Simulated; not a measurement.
# As8Os4, PBE with spin-orbit coupling: a self-consistent calculation at fixed positions

Program: an electronic-structure code (development build), plane waves with its own PAW datasets. The cell is a known structure type with other elements put in, at an estimated volume. It was generated, and needn't be a real material.

## Input

Lengths are in Å, energies in eV and positions fractional. Keys for the starting density, mixing and convergence are left out.

```yaml
crystal:
  lattice:
    - [5.691419, 0.0, 0.0]
    - [0.0, 5.691419, 0.0]
    - [0.0, 0.0, 5.691419]
  atoms:
    - { symbol: As, position: [0.3729, 0.3729, 0.3729] }
    - { symbol: As, position: [0.1271, 0.6271, 0.8729] }
    - { symbol: As, position: [0.8729, 0.1271, 0.6271] }
    - { symbol: As, position: [0.6271, 0.8729, 0.1271] }
    - { symbol: As, position: [0.6271, 0.6271, 0.6271] }
    - { symbol: As, position: [0.8729, 0.3729, 0.1271] }
    - { symbol: As, position: [0.1271, 0.8729, 0.3729] }
    - { symbol: As, position: [0.3729, 0.1271, 0.8729] }
    - { symbol: Os, position: [0.0, 0.0, 0.0] }
    - { symbol: Os, position: [0.5, 0.0, 0.5] }
    - { symbol: Os, position: [0.5, 0.5, 0.0] }
    - { symbol: Os, position: [0.0, 0.5, 0.5] }
kpoints:
  mp_grid: { grid: [3, 3, 3], shift: [0.0, 0.0, 0.0] }
magnetization:
  noncollinear: true
  spin_orbit: true
scf:
  occupations: { method: fermi_dirac }
hamiltonian:
  pseudopotentials: { kind: paw_fr }
  xc: pbe
basis:
  ecutwfc: 420
```

## Result

- Free energy: -84499.8143 eV per cell, -7041.6512 eV per atom (its zero depends on the PAW datasets)
- Energy extrapolated to zero smearing: -84499.6728 eV per cell
- Valence electrons: 184
- k-points at the start of the run: 4
- Spin: spinor wavefunctions, with every site's spin moment under 0.01 μB

Electrons near each atom are the smooth valence density's integral over a sphere (radii in Å: As 1.40, Os 1.40). The spheres may overlap, only waves up to 11 Å⁻¹ are summed, and the values aren't ionic charges.

| Atom | Electrons |
|---|---|
| As 1 | 14.68 |
| As 2 | 14.68 |
| As 3 | 14.68 |
| As 4 | 14.68 |
| As 5 | 14.68 |
| As 6 | 14.68 |
| As 7 | 14.68 |
| As 8 | 14.68 |
| Os 9 | 15.57 |
| Os 10 | 15.57 |
| Os 11 | 15.57 |
| Os 12 | 15.57 |

Long-wave Fourier components of the smooth valence density, as the integral over the cell of the density times exp(-iG·r), in electrons:

| h k l | d, Å | Re | Im |
|---|---|---|---|
| 1 1 1 | 3.286 | 11.0 | 0.00 |
| 1 1 -1 | 3.286 | 11.0 | 0.00 |
| 1 -1 1 | 3.286 | 11.0 | 0.00 |
| 1 -1 -1 | 3.286 | 11.0 | 0.00 |
| 0 0 2 | 2.846 | 32.6 | 0.00 |
| 0 2 0 | 2.846 | 32.6 | 0.00 |
| 2 0 0 | 2.846 | 32.6 | 0.00 |
| 0 2 1 | 2.545 | 51.0 | 0.00 |
| 0 2 -1 | 2.545 | -51.0 | 0.00 |
| 1 0 2 | 2.545 | 51.0 | 0.00 |
| 1 0 -2 | 2.545 | -51.0 | 0.00 |
| 2 1 0 | 2.545 | 51.0 | 0.00 |
| 2 -1 0 | 2.545 | -51.0 | 0.00 |
| 1 1 2 | 2.324 | -33.0 | 0.00 |

This state isn't known to be the ground state.
